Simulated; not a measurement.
# Ce2Si2Os2, PBE: a self-consistent calculation at fixed positions

Program: an electronic-structure code (development build), plane waves with its own PAW datasets. The cell is strained, with displaced atoms. It was generated, and needn't be a real material.

## Input

Lengths are in Å, energies in eV and positions fractional. Keys for the starting density, mixing and convergence are left out.

```yaml
crystal:
  lattice:
    - [4.148077, 0.001, -0.007232]
    - [0.001, 4.244622, 0.022826]
    - [-0.012074, 0.038105, 6.980346]
  atoms:
    - { symbol: Ce, position: [0.21899, 0.2838, 0.694908] }
    - { symbol: Ce, position: [0.72707, 0.744722, 0.308005] }
    - { symbol: Si, position: [0.239877, 0.27124, 0.18261] }
    - { symbol: Si, position: [0.755485, 0.698296, 0.80998] }
    - { symbol: Os, position: [0.762698, 0.263695, 0.993364] }
    - { symbol: Os, position: [0.301248, 0.742178, 0.008307] }
kpoints:
  mp_grid: { grid: [4, 4, 3], shift: [0.5, 0.0, 0.5] }
magnetization:
  spin_polarized: true
scf:
  occupations: { method: cold, width: 0.2335 }
hamiltonian:
  pseudopotentials: { kind: paw }
  xc: pbe
basis:
  ecutwfc: 420
```

## Result

- Free energy: -37194.5003 eV per cell, -6199.0834 eV per atom (its zero depends on the PAW datasets)
- Energy extrapolated to zero smearing: -37194.4889 eV per cell
- Valence electrons: 64
- k-points at the start of the run: 24
- Spin: collinear
- Total spin moment of the cell: about 0.6 μB

Electrons near each atom are the smooth valence density's integral over a sphere (radii in Å: Ce 1.40, Si 1.40, Os 1.40). The spheres may overlap, only waves up to 11 Å⁻¹ are summed, and the values aren't ionic charges. The spin moments are the program's own, from other spheres that don't overlap.

| Atom | Electrons | Spin moment, μB |
|---|---|---|
| Ce 1 | 9.48 | 0.31 |
| Ce 2 | 9.46 | 0.26 |
| Si 3 | 3.91 | 0.00 |
| Si 4 | 4.02 | 0.00 |
| Os 5 | 15.22 | -0.03 |
| Os 6 | 15.18 | -0.03 |

Long-wave Fourier components of the smooth valence density, as its integral over the cell times exp(-iG·r), in electrons:

| h k l | d, Å | Re | Im |
|---|---|---|---|
| 0 0 1 | 6.980 | 24.4 | -0.03 |
| 0 1 0 | 4.244 | -4.46 | 0.10 |
| 1 0 0 | 4.148 | -2.23 | 0.64 |
| 0 1 1 | 3.644 | 7.97 | -1.60 |
| 0 1 -1 | 3.609 | -10.4 | 1.12 |
| 1 0 -1 | 3.571 | -9.50 | -1.73 |
| 1 0 1 | 3.561 | 4.35 | 2.43 |
| 0 0 2 | 3.490 | 9.52 | -0.16 |
| 1 1 0 | 2.967 | 6.65 | -4.96 |
| 1 -1 0 | 2.966 | -6.86 | 5.33 |
| 1 -1 -1 | 2.740 | -17.4 | 2.56 |
| 1 1 1 | 2.736 | 17.6 | -3.65 |
| 1 1 -1 | 2.726 | 18.4 | -3.35 |
| 1 -1 1 | 2.720 | -18.1 | 2.08 |

This state isn't known to be the ground state. An open f shell has many self-consistent states, and a run often ends in a higher one.
